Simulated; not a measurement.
# Pa2O4, PBE: a self-consistent calculation at fixed positions

Program: an electronic-structure code (development build), plane waves with its own PAW datasets. The cell is strained, with displaced atoms. It was generated, and needn't be a real material.

## Input

Lengths are in Å, energies in eV and positions fractional. Keys for the starting density, mixing and convergence are left out.

```yaml
crystal:
  lattice:
    - [-2.832538, 5.669677, 2.795078]
    - [2.849386, -0.010104, 2.832133]
    - [2.84731, 2.846239, -0.008028]
  atoms:
    - { symbol: Pa, position: [0.005816, 0.043679, 0.986728] }
    - { symbol: Pa, position: [0.495156, 0.498297, 0.025927] }
    - { symbol: O, position: [0.123306, 0.355437, 0.263692] }
    - { symbol: O, position: [0.628621, 0.843204, 0.241975] }
    - { symbol: O, position: [0.397272, 0.095529, 0.760624] }
    - { symbol: O, position: [0.871391, 0.630475, 0.78564] }
kpoints:
  mp_grid: { grid: [3, 5, 6], shift: [0.0, 0.5, 0.5] }
magnetization:
  spin_polarized: false
scf:
  occupations: { method: fermi_dirac }
  lower_state_search: "off"
hamiltonian:
  pseudopotentials: { kind: paw }
  xc: pbe
basis:
  ecutwfc: 420
```

## Result

- Free energy: -29575.9852 eV per cell, -4929.3309 eV per atom (its zero depends on the PAW datasets)
- Energy extrapolated to zero smearing: -29575.8412 eV per cell
- Valence electrons: 50
- k-points at the start of the run: 45
- Spin: not polarised

Electrons near each atom are the smooth valence density's integral over a sphere (radii in Å: Pa 1.40, O 0.95). The spheres may overlap, only waves up to 11 Å⁻¹ are summed, and the values aren't ionic charges.

| Atom | Electrons |
|---|---|
| Pa 1 | 9.63 |
| Pa 2 | 9.66 |
| O 3 | 5.69 |
| O 4 | 5.67 |
| O 5 | 5.68 |
| O 6 | 5.66 |

Long-wave Fourier components of the smooth valence density, as the integral over the cell of the density times exp(-iG·r), in electrons:

| h k l | d, Å | Re | Im |
|---|---|---|---|
| 1 0 0 | 6.521 | -0.49 | 0.14 |
| 1 0 1 | 3.437 | -0.31 | 1.44 |
| 0 1 1 | 3.431 | -0.60 | 1.96 |
| 0 1 0 | 3.424 | 0.17 | -0.58 |
| 1 -1 0 | 3.289 | 11.2 | 1.52 |
| 0 0 1 | 3.286 | 12.1 | -0.53 |
| 1 1 1 | 3.273 | 8.20 | -1.90 |
| 2 0 0 | 3.260 | 11.8 | -0.25 |
| 1 -1 -1 | 2.844 | -8.48 | 2.68 |
| 2 0 1 | 2.843 | -8.51 | 2.14 |
| 1 1 0 | 2.827 | -8.95 | -2.65 |
| 2 -1 0 | 2.611 | 1.45 | 2.25 |
| 1 0 -1 | 2.603 | 0.39 | 0.34 |
| 2 1 1 | 2.593 | 0.19 | -1.12 |

This state isn't known to be the ground state.
